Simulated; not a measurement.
# Li2CaF8Hf, PBEsol: a self-consistent calculation at fixed positions

Program: an electronic-structure code (development build), plane waves with its own PAW datasets. The cell is disordered. It was generated, and needn't be a real material.

## Input

Lengths are in Å, energies in eV and positions fractional. Keys for the starting density, mixing and convergence are left out.

```yaml
crystal:
  lattice:
    - [5.764134, 1.463616, 0.372951]
    - [-0.801253, 5.195875, -0.820752]
    - [0.711879, 1.328338, 4.54817]
  atoms:
    - { symbol: Li, position: [0.102687, 0.101178, 0.475128] }
    - { symbol: Ca, position: [0.718454, 0.382813, 0.883876] }
    - { symbol: F, position: [0.18185, 0.281611, 0.817318] }
    - { symbol: F, position: [0.959217, 0.078603, 0.097673] }
    - { symbol: F, position: [0.230947, 0.961362, 0.051734] }
    - { symbol: F, position: [0.531961, 0.67596, 0.264143] }
    - { symbol: F, position: [0.761646, 0.240405, 0.386601] }
    - { symbol: F, position: [0.512177, 0.124972, 0.362129] }
    - { symbol: F, position: [0.619751, 0.946469, 0.07236] }
    - { symbol: F, position: [0.347543, 0.21272, 0.05033] }
    - { symbol: Hf, position: [0.990345, 0.629061, 0.270771] }
    - { symbol: Li, position: [0.44882, 0.811859, 0.685614] }
kpoints:
  mp_grid: { grid: [3, 4, 4], shift: [0.0, 0.0, 0.0] }
magnetization:
  spin_polarized: false
scf:
  occupations: { method: fermi_dirac }
  lower_state_search: "off"
hamiltonian:
  pseudopotentials: { kind: paw }
  xc: pbesol
basis:
  ecutwfc: 420
```

## Result

- Free energy: -24184.4477 eV per cell, -2015.3706 eV per atom (its zero depends on the PAW datasets)
- Energy extrapolated to zero smearing: -24184.3017 eV per cell
- Valence electrons: 98
- k-points at the start of the run: 26
- Spin: not polarised

Electrons near each atom are the smooth valence density's integral over a sphere (radii in Å: Li 1.40, Ca 1.40, F 0.96, Hf 1.40). The spheres may overlap, only waves up to 11 Å⁻¹ are summed, and the values aren't ionic charges.

| Atom | Electrons |
|---|---|
| Li 1 | 2.83 |
| Ca 2 | 8.49 |
| F 3 | 6.66 |
| F 4 | 6.75 |
| F 5 | 6.80 |
| F 6 | 6.67 |
| F 7 | 6.70 |
| F 8 | 6.68 |
| F 9 | 6.68 |
| F 10 | 6.76 |
| Hf 11 | 23.52 |
| Li 12 | 2.70 |

Long-wave Fourier components of the smooth valence density, as its integral over the cell times exp(-iG·r), in electrons:

| h k l | d, Å | Re | Im |
|---|---|---|---|
| 1 0 0 | 5.725 | 9.36 | 3.77 |
| 0 1 0 | 5.284 | 2.10 | -5.79 |
| 0 0 1 | 4.596 | 15.5 | -34.1 |
| 1 0 1 | 4.163 | 5.86 | -17.1 |
| 1 1 0 | 4.003 | -14.2 | 0.55 |
| 1 -1 0 | 3.773 | -12.4 | -15.0 |
| 0 1 1 | 3.619 | 25.3 | -3.95 |
| 1 1 1 | 3.475 | 12.1 | 2.34 |
| 0 1 -1 | 3.334 | -6.59 | -5.31 |
| 1 0 -1 | 3.195 | -7.46 | 3.07 |
| 1 -1 1 | 3.097 | -0.97 | 11.8 |
| 2 0 0 | 2.863 | 13.2 | -5.53 |
| 2 0 1 | 2.783 | -6.54 | -28.6 |
| 1 -1 -1 | 2.764 | 19.7 | -13.2 |

This state isn't known to be the ground state.
